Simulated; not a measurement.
# Zn4Se4, r2SCAN: a self-consistent calculation at fixed positions

Program: an electronic-structure code (development build), plane waves with its own PAW datasets. The cell is a known structure type with other elements put in, then strained and with its atoms displaced. It was generated, and needn't be a real material.

## Input

Lengths are in Å, energies in eV and positions fractional. Keys for the starting density, mixing and convergence are left out.

```yaml
crystal:
  lattice:
    - [-3.616574, 3.622897, 3.151546]
    - [3.625336, -3.624173, 3.16304]
    - [3.606312, 3.613911, -3.153008]
  atoms:
    - { symbol: Zn, position: [0.74009, 0.231689, 0.54614] }
    - { symbol: Zn, position: [0.225388, 0.714989, 0.473035] }
    - { symbol: Zn, position: [0.221182, 0.224696, 0.996266] }
    - { symbol: Zn, position: [0.77073, 0.73406, 0.998498] }
    - { symbol: Se, position: [0.68485, 0.200982, 0.850127] }
    - { symbol: Se, position: [0.188418, 0.28126, 0.497572] }
    - { symbol: Se, position: [0.341989, 0.857493, 0.108754] }
    - { symbol: Se, position: [0.814191, 0.711822, 0.560453] }
kpoints:
  mp_grid: { grid: [4, 4, 4], shift: [0.5, 0.5, 0.0] }
magnetization:
  spin_polarized: false
scf:
  occupations: { method: fermi_dirac }
  lower_state_search: "off"
hamiltonian:
  pseudopotentials: { kind: paw }
  xc: r2scan
basis:
  ecutwfc: 500
```

## Result

- Free energy: -35215.5200 eV per cell, -4401.9400 eV per atom (its zero depends on the PAW datasets)
- Energy extrapolated to zero smearing: -35215.5039 eV per cell
- Valence electrons: 112
- k-points at the start of the run: 32
- Spin: not polarised

Electrons near each atom are the smooth valence density's integral over a sphere (radii in Å: Zn 1.40, Se 1.40). The spheres may overlap, only waves up to 11 Å⁻¹ are summed, and the values aren't ionic charges.

| Atom | Electrons |
|---|---|
| Zn 1 | 11.77 |
| Zn 2 | 11.03 |
| Zn 3 | 10.75 |
| Zn 4 | 10.77 |
| Se 5 | 15.39 |
| Se 6 | 14.98 |
| Se 7 | 14.98 |
| Se 8 | 14.98 |

Long-wave Fourier components of the smooth valence density, as its integral over the cell times exp(-iG·r), in electrons:

| h k l | d, Å | Re | Im |
|---|---|---|---|
| 1 -1 0 | 5.123 | -5.32 | -4.32 |
| 0 0 1 | 5.108 | -7.38 | 8.94 |
| 0 1 0 | 4.763 | 6.29 | -2.60 |
| 0 1 -1 | 4.759 | -0.42 | 4.14 |
| 1 0 0 | 4.757 | 1.72 | 1.21 |
| 1 0 -1 | 4.750 | 9.74 | -2.10 |
| 1 -1 1 | 3.618 | 3.30 | -4.01 |
| 1 -1 -1 | 3.616 | -2.89 | -5.05 |
| 1 1 -1 | 3.157 | 9.74 | -12.3 |
| 1 -2 0 | 2.885 | -25.9 | -1.90 |
| 1 -2 1 | 2.884 | 25.0 | -1.95 |
| 2 -1 0 | 2.881 | 31.9 | -0.92 |
| 0 1 1 | 2.879 | 26.0 | -0.67 |
| 2 -1 -1 | 2.878 | -20.5 | -2.32 |

This state isn't known to be the ground state.
